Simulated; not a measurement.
# Cu2Ir2Ba, r2SCAN: a self-consistent calculation at fixed positions

Program: an electronic-structure code (development build), plane waves with its own PAW datasets. The cell is a known structure type with other elements put in, at an estimated volume. It was generated, and needn't be a real material.

## Input

Lengths are in Å, energies in eV and positions fractional. Keys for the starting density, mixing and convergence are left out.

```yaml
crystal:
  lattice:
    - [0.0, 3.853605, 0.0]
    - [3.853605, 0.0, 0.0]
    - [1.926802, 1.926802, -6.138814]
  atoms:
    - { symbol: Cu, position: [0.3523, 0.3523, 0.2954] }
    - { symbol: Cu, position: [0.6477, 0.6477, 0.7046] }
    - { symbol: Ir, position: [0.75, 0.25, 0.5] }
    - { symbol: Ir, position: [0.25, 0.75, 0.5] }
    - { symbol: Ba, position: [0.0, 0.0, 0.0] }
kpoints:
  mp_grid: { grid: [5, 5, 3], shift: [0.0, 0.0, 0.0] }
magnetization:
  spin_polarized: false
scf:
  occupations: { method: fermi_dirac }
  lower_state_search: "off"
hamiltonian:
  pseudopotentials: { kind: paw }
  xc: r2scan
basis:
  ecutwfc: 500
```

## Result

- Free energy: -43121.9326 eV per cell, -8624.3865 eV per atom (its zero depends on the PAW datasets)
- Energy extrapolated to zero smearing: -43121.8678 eV per cell
- Valence electrons: 82
- k-points at the start of the run: 24
- Spin: not polarised

Electrons near each atom are the smooth valence density's integral over a sphere (radii in Å: Cu 1.40, Ir 1.40, Ba 1.40). The spheres may overlap, only waves up to 11 Å⁻¹ are summed, and the values aren't ionic charges.

| Atom | Electrons |
|---|---|
| Cu 1 | 19.53 |
| Cu 2 | 19.53 |
| Ir 3 | 16.30 |
| Ir 4 | 16.30 |
| Ba 5 | 7.45 |

Long-wave Fourier components of the smooth valence density, as its integral over the cell times exp(-iG·r), in electrons:

| h k l | d, Å | Re | Im |
|---|---|---|---|
| 0 0 1 | 6.139 | -32.2 | 0.00 |
| 0 1 0 | 3.677 | -14.2 | 0.00 |
| 0 1 1 | 3.677 | -14.2 | 0.00 |
| 1 0 0 | 3.677 | -14.2 | 0.00 |
| 1 0 1 | 3.677 | -14.2 | 0.00 |
| 0 0 2 | 3.069 | -1.11 | 0.00 |
| 0 1 2 | 2.806 | 29.4 | 0.00 |
| 0 1 -1 | 2.806 | 29.4 | 0.00 |
| 1 0 2 | 2.806 | 29.4 | 0.00 |
| 1 0 -1 | 2.806 | 29.4 | 0.00 |
| 1 1 1 | 2.725 | 12.6 | 0.00 |
| 1 -1 0 | 2.725 | 12.6 | 0.00 |
| 1 1 0 | 2.491 | 10.9 | 0.00 |
| 1 1 2 | 2.491 | 10.9 | 0.00 |

This state isn't known to be the ground state.
